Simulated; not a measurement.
# Bi3, PBE0 with spin-orbit coupling: a self-consistent calculation at fixed positions

Program: an electronic-structure code (development build), plane waves with its own PAW datasets. The cell is a crystal's, with a point defect. It was generated, and needn't be a real material.

## Input

Lengths are in Å, energies in eV and positions fractional. Keys for the starting density, mixing and convergence are left out.

```yaml
crystal:
  lattice:
    - [4.735926, -0.028975, -0.075314]
    - [-0.028975, 4.807121, -0.06867]
    - [-0.075314, -0.06867, 4.762768]
  atoms:
    - { symbol: Bi, position: [0.009221, 0.457234, 0.486436] }
    - { symbol: Bi, position: [0.460375, 0.033074, 0.519507] }
    - { symbol: Bi, position: [0.584814, 0.452657, 0.994775] }
kpoints:
  mp_grid: { grid: [2, 2, 2], shift: [0, 0, 0] }
magnetization:
  noncollinear: true
  spin_orbit: true
scf:
  occupations: { method: fermi_dirac }
hamiltonian:
  pseudopotentials: { kind: paw_fr }
  xc: pbe0
basis:
  ecutwfc: 420
```

## Result

The hybrid ran on the mesh above. Its free energy and density were then corrected to a 4×4×4 mesh, by adding the change that a PBE run showed between the two meshes.

- Free energy: -37228.2165 eV per cell, -12409.4055 eV per atom (its zero depends on the PAW datasets)
- Valence electrons: 45
- k-points at the start of the run: 8
- Spin: spinor wavefunctions, with every site's spin moment under 0.01 μB

Electrons near each atom are the smooth valence density's integral over a sphere (radii in Å: Bi 1.40). The spheres may overlap, only waves up to 11 Å⁻¹ are summed, and the values aren't ionic charges.

| Atom | Electrons |
|---|---|
| Bi 1 | 12.88 |
| Bi 2 | 12.86 |
| Bi 3 | 12.86 |

Long-wave Fourier components of the smooth valence density, as its integral over the cell times exp(-iG·r), in electrons:

| h k l | d, Å | Re | Im |
|---|---|---|---|
| 0 1 0 | 4.805 | -10.7 | -8.68 |
| 0 0 1 | 4.760 | -11.1 | 0.79 |
| 1 0 0 | 4.734 | -9.33 | 2.28 |
| 0 1 -1 | 3.432 | -8.83 | 0.07 |
| 1 0 -1 | 3.411 | -8.11 | 9.35 |
| 1 -1 0 | 3.394 | -10.5 | -7.67 |
| 1 1 0 | 3.351 | -8.88 | -4.25 |
| 0 1 1 | 3.334 | -8.39 | 3.06 |
| 1 0 1 | 3.304 | -7.73 | 5.03 |
| 1 1 -1 | 2.797 | 21.5 | 0.17 |
| 1 -1 -1 | 2.767 | 17.3 | -4.42 |
| 1 -1 1 | 2.760 | 18.8 | -4.50 |
| 1 1 1 | 2.686 | 20.4 | 0.05 |
| 0 2 0 | 2.403 | 15.5 | 3.96 |

This state isn't known to be the ground state.
